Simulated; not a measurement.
# Mg2Ti2O6, a composed functional: a self-consistent calculation at fixed positions

Program: an electronic-structure code (development build), plane waves with its own PAW datasets. The cell is strained, with displaced atoms. It was generated, and needn't be a real material.

## Input

Lengths are in Å, energies in eV and positions fractional. Keys for the starting density, mixing and convergence are left out.

```yaml
crystal:
  lattice:
    - [2.16411, -4.506756, -0.035927]
    - [2.265985, -1.632585, -4.334156]
    - [5.308572, 0.089598, -0.07324]
  atoms:
    - { symbol: Mg, position: [0.643732, 0.650003, 0.061722] }
    - { symbol: Mg, position: [0.354717, 0.356162, 0.923715] }
    - { symbol: Ti, position: [0.854898, 0.853365, 0.428943] }
    - { symbol: Ti, position: [0.137766, 0.137929, 0.57862] }
    - { symbol: O, position: [0.06539, 0.743855, 0.744042] }
    - { symbol: O, position: [0.438997, 0.054559, 0.75399] }
    - { symbol: O, position: [0.749944, 0.436993, 0.743235] }
    - { symbol: O, position: [0.934952, 0.248114, 0.251975] }
    - { symbol: O, position: [0.543507, 0.949607, 0.248915] }
    - { symbol: O, position: [0.239006, 0.556311, 0.255766] }
kpoints:
  mp_grid: { grid: [4, 4, 4], shift: [0.5, 0.5, 0.5] }
magnetization:
  spin_polarized: false
scf:
  occupations: { method: gaussian, width: 0.1052 }
  lower_state_search: "off"
hamiltonian:
  pseudopotentials: { kind: paw }
  xc: { exchange: rpw86, correlation: pbe }
basis:
  ecutwfc: 420
```

## Result

- Free energy: -12362.3012 eV per cell, -1236.2301 eV per atom (its zero depends on the PAW datasets)
- Energy extrapolated to zero smearing: -12362.3012 eV per cell
- Valence electrons: 80
- k-points at the start of the run: 32
- Spin: not polarised

Electrons near each atom are the smooth valence density's integral over a sphere (radii in Å: Mg 1.40, Ti 1.40, O 0.95). The spheres may overlap, only waves up to 11 Å⁻¹ are summed, and the values aren't ionic charges.

| Atom | Electrons |
|---|---|
| Mg 1 | 9.84 |
| Mg 2 | 10.02 |
| Ti 3 | 11.50 |
| Ti 4 | 11.58 |
| O 5 | 5.77 |
| O 6 | 5.79 |
| O 7 | 5.74 |
| O 8 | 5.74 |
| O 9 | 5.77 |
| O 10 | 5.72 |

Long-wave Fourier components of the smooth valence density, as the integral over the cell of the density times exp(-iG·r), in electrons:

| h k l | d, Å | Re | Im |
|---|---|---|---|
| 0 0 1 | 4.592 | -1.90 | 1.05 |
| 0 1 0 | 4.300 | 1.36 | 0.14 |
| 1 0 0 | 4.232 | 1.25 | -0.34 |
| 1 1 1 | 4.093 | 0.49 | 0.18 |
| 1 1 0 | 3.780 | -10.3 | -0.26 |
| 0 1 1 | 3.768 | -9.30 | -0.48 |
| 1 0 1 | 3.612 | -10.0 | -0.37 |
| 1 0 -1 | 2.775 | -22.5 | 0.06 |
| 0 1 -1 | 2.746 | -21.1 | 0.24 |
| 1 1 2 | 2.633 | -21.7 | -1.12 |
| 1 -1 0 | 2.583 | 12.9 | -0.15 |
| 1 2 1 | 2.575 | 14.3 | 0.11 |
| 2 1 1 | 2.495 | 14.6 | 0.43 |
| 1 1 -1 | 2.389 | -1.24 | -0.65 |

This state isn't known to be the ground state.
